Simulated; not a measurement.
# Nb, BLYP: a self-consistent calculation at fixed positions

Program: an electronic-structure code (development build), plane waves with its own PAW datasets. The cell is a known structure type with other elements put in, at an estimated volume. It was generated, and needn't be a real material.

## Input

Lengths are in Å, energies in eV and positions fractional. Keys for the starting density, mixing and convergence are left out.

```yaml
crystal:
  lattice:
    - [-1.622055, 1.622055, 1.622055]
    - [1.622055, -1.622055, 1.622055]
    - [1.622055, 1.622055, -1.622055]
  atoms:
    - { symbol: Nb, position: [0.0, 0.0, 0.0] }
kpoints:
  mp_grid: { grid: [8, 8, 8], shift: [0.0, 0.0, 0.0] }
magnetization:
  spin_polarized: false
scf:
  occupations: { method: fermi_dirac }
  lower_state_search: "off"
hamiltonian:
  pseudopotentials: { kind: paw }
  xc: blyp
basis:
  ecutwfc: 420
```

## Result

- Free energy: -4565.0555 eV per cell, -4565.0555 eV per atom (its zero depends on the PAW datasets)
- Energy extrapolated to zero smearing: -4565.0320 eV per cell
- Valence electrons: 13
- k-points at the start of the run: 29
- Spin: not polarised

Electrons near each atom are the smooth valence density's integral over a sphere (radii in Å: Nb 1.40). The spheres may overlap, only waves up to 11 Å⁻¹ are summed, and the values aren't ionic charges.

| Atom | Electrons |
|---|---|
| Nb 1 | 11.66 |

Long-wave Fourier components of the smooth valence density, as its integral over the cell times exp(-iG·r), in electrons:

| h k l | d, Å | Re | Im |
|---|---|---|---|
| 1 0 -1 | 2.294 | 4.74 | 0.00 |
| 1 -1 0 | 2.294 | 4.74 | 0.00 |
| 0 0 1 | 2.294 | 4.74 | 0.00 |
| 0 1 0 | 2.294 | 4.74 | 0.00 |
| 0 1 -1 | 2.294 | 4.74 | 0.00 |
| 1 0 0 | 2.294 | 4.74 | 0.00 |
| 1 -1 -1 | 1.622 | 2.27 | 0.00 |
| 1 1 -1 | 1.622 | 2.27 | 0.00 |
| 1 -1 1 | 1.622 | 2.27 | 0.00 |
| 1 0 -2 | 1.324 | 1.11 | 0.00 |
| 1 1 -2 | 1.324 | 1.11 | 0.00 |
| 1 -2 0 | 1.324 | 1.11 | 0.00 |
| 1 -2 1 | 1.324 | 1.11 | 0.00 |
| 2 0 -1 | 1.324 | 1.11 | 0.00 |

This state isn't known to be the ground state.
